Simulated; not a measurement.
# TmCl2, PBE +U with spin-orbit coupling: a self-consistent calculation at fixed positions

Program: an electronic-structure code (development build), plane waves with its own PAW datasets. The cell is a known structure type with other elements put in, at an estimated volume, with no exact symmetry. It was generated, and needn't be a real material.

## Input

Lengths are in Å, energies in eV and positions fractional. Keys for the starting density, mixing and convergence are left out.

```yaml
crystal:
  lattice:
    - [0.0, 3.29614886, 3.29614886]
    - [3.29614886, 0.0, 3.29614886]
    - [3.29614886, 3.29614886, 0.0]
  atoms:
    - { symbol: Tm, position: [0.00497565, 0.995326518, 0.999741791] }
    - { symbol: Cl, position: [0.244835788, 0.267481517, 0.244169739] }
    - { symbol: Cl, position: [0.731567436, 0.746854961, 0.771393756] }
kpoints:
  mp_grid: { grid: [5, 5, 5], shift: [0.0, 0.0, 0.0] }
magnetization:
  noncollinear: true
  spin_orbit: true
scf:
  occupations: { method: fermi_dirac, width: 0.0507 }
hamiltonian:
  pseudopotentials: { kind: paw_fr }
  xc: pbe
  hubbard:
    projectors: all-electron-ortho-atomic
    sites: [{ species: Tm, l: f, u: 4.77, j: 0.6 }]
basis:
  ecutwfc: 420
```

## Result

- Free energy: -15090.8539 eV per cell, -5030.2846 eV per atom (its zero depends on the PAW datasets)
- Energy extrapolated to zero smearing: -15090.8189 eV per cell
- Valence electrons: 37
- k-points at the start of the run: 63
- Spin: spinor wavefunctions, with every site's spin moment under 0.01 μB

Electrons near each atom are the smooth valence density's integral over a sphere (radii in Å: Tm 1.40, Cl 1.28). The spheres may overlap, only waves up to 11 Å⁻¹ are summed, and the values aren't ionic charges.

| Atom | Electrons |
|---|---|
| Tm 1 | 20.92 |
| Cl 2 | 6.30 |
| Cl 3 | 6.30 |

Eigenvalues of the Hubbard occupation matrices (spin and orbital together):

- Tm 1 4f: 0.50 0.50 1.00 1.00 1.00 1.00 1.00 1.00 1.00 1.00 1.00 1.00 1.00 1.00

Long-wave Fourier components of the smooth valence density, as its integral over the cell times exp(-iG·r), in electrons:

| h k l | d, Å | Re | Im |
|---|---|---|---|
| 0 0 1 | 3.806 | 18.6 | -0.01 |
| 0 1 0 | 3.806 | 17.2 | 0.55 |
| 1 0 0 | 3.806 | 17.4 | -0.58 |
| 1 1 1 | 3.806 | 18.0 | -0.01 |
| 0 1 1 | 3.296 | 8.70 | 1.29 |
| 1 0 1 | 3.296 | 8.67 | -0.71 |
| 1 1 0 | 3.296 | 8.72 | -0.27 |
| 0 1 -1 | 2.331 | 17.9 | 0.39 |
| 1 0 -1 | 2.331 | 17.8 | 0.09 |
| 1 1 2 | 2.331 | 17.9 | -0.28 |
| 1 2 1 | 2.331 | 17.9 | 0.11 |
| 1 -1 0 | 2.331 | 17.8 | -0.29 |
| 2 1 1 | 2.331 | 17.9 | -0.18 |
| 0 1 2 | 1.988 | 11.4 | 0.43 |

A later search on this cell and these settings reached a state 478 meV per atom lower, so the state above isn't the ground state. An open f shell has many self-consistent states, and a run often ends in a higher one.
